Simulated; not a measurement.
# P2I4, PBE: a self-consistent calculation at fixed positions

Program: an electronic-structure code (development build), plane waves with its own PAW datasets. The cell is strained, with displaced atoms. It was generated, and needn't be a real material.

## Input

Lengths are in Å, energies in eV and positions fractional. Keys for the starting density, mixing and convergence are left out.

```yaml
crystal:
  lattice:
    - [4.400998, 0.063265, -0.12673]
    - [1.092435, 7.196598, 0.021257]
    - [1.829737, 1.004074, 6.831231]
  atoms:
    - { symbol: P, position: [0.593667, 0.132696, 0.938727] }
    - { symbol: P, position: [0.422748, 0.845065, 0.031518] }
    - { symbol: I, position: [0.422397, 0.243084, 0.691838] }
    - { symbol: I, position: [0.558373, 0.797918, 0.336685] }
    - { symbol: I, position: [0.19034, 0.323511, 0.196676] }
    - { symbol: I, position: [0.799418, 0.693788, 0.771133] }
kpoints:
  mp_grid: { grid: [4, 3, 3], shift: [0.0, 0.0, 0.0] }
magnetization:
  spin_polarized: false
scf:
  occupations: { method: fermi_dirac }
  lower_state_search: "off"
hamiltonian:
  pseudopotentials: { kind: paw }
  xc: pbe
total_charge: 2
basis:
  ecutwfc: 420
```

## Result

- Free energy: -31570.9220 eV per cell, -5261.8203 eV per atom (its zero depends on the PAW datasets)
- Energy extrapolated to zero smearing: -31570.8441 eV per cell
- Valence electrons: 76
- k-points at the start of the run: 19
- Spin: not polarised

Electrons near each atom are the smooth valence density's integral over a sphere (radii in Å: P 1.39, I 1.40). The spheres may overlap, only waves up to 11 Å⁻¹ are summed, and the values aren't ionic charges.

| Atom | Electrons |
|---|---|
| P 1 | 4.76 |
| P 2 | 4.40 |
| I 3 | 15.22 |
| I 4 | 14.96 |
| I 5 | 14.82 |
| I 6 | 14.89 |

Long-wave Fourier components of the smooth valence density, as its integral over the cell times exp(-iG·r), in electrons:

| h k l | d, Å | Re | Im |
|---|---|---|---|
| 0 1 0 | 7.101 | -1.83 | 0.33 |
| 0 0 1 | 6.874 | 1.42 | 2.52 |
| 0 1 1 | 5.351 | 0.03 | -5.31 |
| 0 1 -1 | 4.609 | -2.23 | -2.37 |
| 1 0 0 | 4.249 | -19.4 | -0.86 |
| 1 0 1 | 4.004 | -6.57 | -3.54 |
| 1 1 0 | 3.871 | -38.2 | 1.48 |
| 1 1 1 | 3.845 | -17.9 | 1.35 |
| 0 2 0 | 3.550 | -37.3 | 6.96 |
| 1 -1 0 | 3.457 | 18.0 | 2.91 |
| 0 0 2 | 3.437 | -29.6 | -0.77 |
| 0 2 1 | 3.365 | 27.0 | -5.35 |
| 1 0 -1 | 3.320 | 19.5 | -0.95 |
| 0 1 2 | 3.291 | -15.9 | 6.49 |

This state isn't known to be the ground state.
